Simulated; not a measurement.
# O6Cr2, a composed functional: a self-consistent calculation at fixed positions

Program: an electronic-structure code (development build), plane waves with its own PAW datasets. The cell is strained, with displaced atoms. It was generated, and needn't be a real material.

## Input

Lengths are in Å, energies in eV and positions fractional. Keys for the starting density, mixing and convergence are left out.

```yaml
crystal:
  lattice:
    - [2.35529223, 4.24034954, 0.05661579]
    - [2.33627613, -4.22970702, -0.04010808]
    - [-0.01979615, -0.06491588, -5.78932542]
  atoms:
    - { symbol: O, position: [0.15007784, 0.46574944, 0.75481624] }
    - { symbol: O, position: [0.44705187, 0.14274092, 0.24510339] }
    - { symbol: Cr, position: [0.90154472, 0.09819299, 0.74764809] }
    - { symbol: Cr, position: [0.12567622, 0.90891123, 0.25033027] }
    - { symbol: O, position: [0.88952424, 0.87228966, 0.99830947] }
    - { symbol: O, position: [0.89842871, 0.89446833, 0.49991217] }
    - { symbol: O, position: [0.64691606, 0.20202243, 0.75771227] }
    - { symbol: O, position: [0.22209759, 0.66337816, 0.2431318] }
kpoints:
  mp_grid: { grid: [3, 3, 2], shift: [0, 0, 0] }
magnetization:
  spin_polarized: false
scf:
  occupations: { method: fermi_dirac }
hamiltonian:
  pseudopotentials: { kind: paw }
  xc: { preset: r2scan0, exx: 0.223 }
basis:
  ecutwfc: 500
```

## Result

The hybrid ran on the mesh above. Its free energy and density were then corrected to a 5×5×3 mesh, by adding the change that an r2SCAN run showed between the two meshes.

- Free energy: -10162.0911 eV per cell, -1270.2614 eV per atom (its zero depends on the PAW datasets)
- Valence electrons: 64
- k-points at the start of the run: 10
- Spin: not polarised

Electrons near each atom are the smooth valence density's integral over a sphere (radii in Å: O 0.95, Cr 1.40). The spheres may overlap, only waves up to 11 Å⁻¹ are summed, and the values aren't ionic charges.

| Atom | Electrons |
|---|---|
| O 1 | 5.77 |
| O 2 | 6.26 |
| Cr 3 | 16.78 |
| Cr 4 | 17.98 |
| O 5 | 5.76 |
| O 6 | 5.77 |
| O 7 | 5.73 |
| O 8 | 5.88 |

Long-wave Fourier components of the smooth valence density, as its integral over the cell times exp(-iG·r), in electrons:

| h k l | d, Å | Re | Im |
|---|---|---|---|
| 0 0 1 | 5.788 | 0.66 | 0.13 |
| 1 -1 0 | 4.234 | 2.71 | -1.05 |
| 1 0 0 | 4.111 | 20.4 | -1.75 |
| 0 1 0 | 4.096 | 22.4 | 0.98 |
| 1 -1 -1 | 3.455 | 23.8 | -1.41 |
| 1 -1 1 | 3.381 | -24.7 | 0.33 |
| 1 0 -1 | 3.379 | 18.3 | -4.68 |
| 0 1 1 | 3.351 | 16.1 | -3.56 |
| 0 1 -1 | 3.336 | -17.4 | 4.32 |
| 1 0 1 | 3.325 | -19.0 | 4.57 |
| 0 0 2 | 2.894 | -26.2 | -0.10 |
| 2 -1 0 | 2.423 | 5.33 | 13.7 |
| 1 -1 -2 | 2.415 | 13.2 | -0.12 |
| 1 -2 0 | 2.414 | 5.89 | -13.4 |

This state isn't known to be the ground state.
